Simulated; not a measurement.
# Y2F2O2, LDA: a self-consistent calculation at fixed positions

Program: an electronic-structure code (development build), plane waves with its own PAW datasets. The cell is a slab in vacuum. It was generated, and needn't be a real material.

## Input

Lengths are in Å, energies in eV and positions fractional. Keys for the starting density, mixing and convergence are left out.

```yaml
crystal:
  lattice:
    - [3.868173, 0.0, 0.0]
    - [-0.043135, 6.881937, 0.0]
    - [0.0, 0.0, 18.75627548]
  atoms:
    - { symbol: "Y", position: [0.017416, 0.651316, 0.49615404] }
    - { symbol: "Y", position: [0.492579, 0.181551, 0.50138009] }
    - { symbol: F, position: [0.993539, 0.989621, 0.53789346] }
    - { symbol: F, position: [0.50106, 0.834375, 0.45357983] }
    - { symbol: O, position: [0.989426, 0.310354, 0.45378272] }
    - { symbol: O, position: [0.518018, 0.525106, 0.54642017] }
kpoints:
  mp_grid: { grid: [5, 3, 1], shift: [0.5, 0.5, 0.0] }
magnetization:
  spin_polarized: false
scf:
  occupations: { method: fermi_dirac }
hamiltonian:
  pseudopotentials: { kind: paw }
  xc: lda
basis:
  ecutwfc: 420
```

## Result

- Free energy: -10197.7413 eV per cell, -1699.6235 eV per atom (its zero depends on the PAW datasets)
- Energy extrapolated to zero smearing: -10197.7413 eV per cell
- Valence electrons: 48
- k-points at the start of the run: 8
- Spin: not polarised

Electrons near each atom are the smooth valence density's integral over a sphere (radii in Å: Y 1.40, F 0.96, O 0.95). The spheres may overlap, only waves up to 11 Å⁻¹ are summed, and the values aren't ionic charges.

| Atom | Electrons |
|---|---|
| Y 1 | 8.72 |
| Y 2 | 8.72 |
| F 3 | 6.68 |
| F 4 | 6.67 |
| O 5 | 5.56 |
| O 6 | 5.55 |

Long-wave Fourier components of the smooth valence density, as its integral over the cell times exp(-iG·r), in electrons:

| h k l | d, Å | Re | Im |
|---|---|---|---|
| 0 0 1 | 18.756 | -46.3 | -0.52 |
| 0 0 2 | 9.378 | 41.4 | 0.93 |
| 0 1 0 | 6.882 | 0.57 | 0.84 |
| 0 1 1 | 6.461 | -0.74 | -1.14 |
| 0 1 -1 | 6.461 | -0.51 | -0.43 |
| 0 0 3 | 6.252 | -34.2 | -1.15 |
| 0 1 2 | 5.548 | 0.91 | 1.22 |
| 0 1 -2 | 5.548 | 0.58 | 0.05 |
| 0 0 4 | 4.689 | 25.8 | 1.14 |
| 0 1 3 | 4.628 | -0.98 | -0.99 |
| 0 1 -3 | 4.628 | -0.74 | 0.23 |
| 0 1 4 | 3.875 | 0.88 | 0.45 |
| 0 1 -4 | 3.875 | 0.90 | -0.36 |
| 1 0 0 | 3.868 | -0.01 | 0.22 |

This state isn't known to be the ground state.
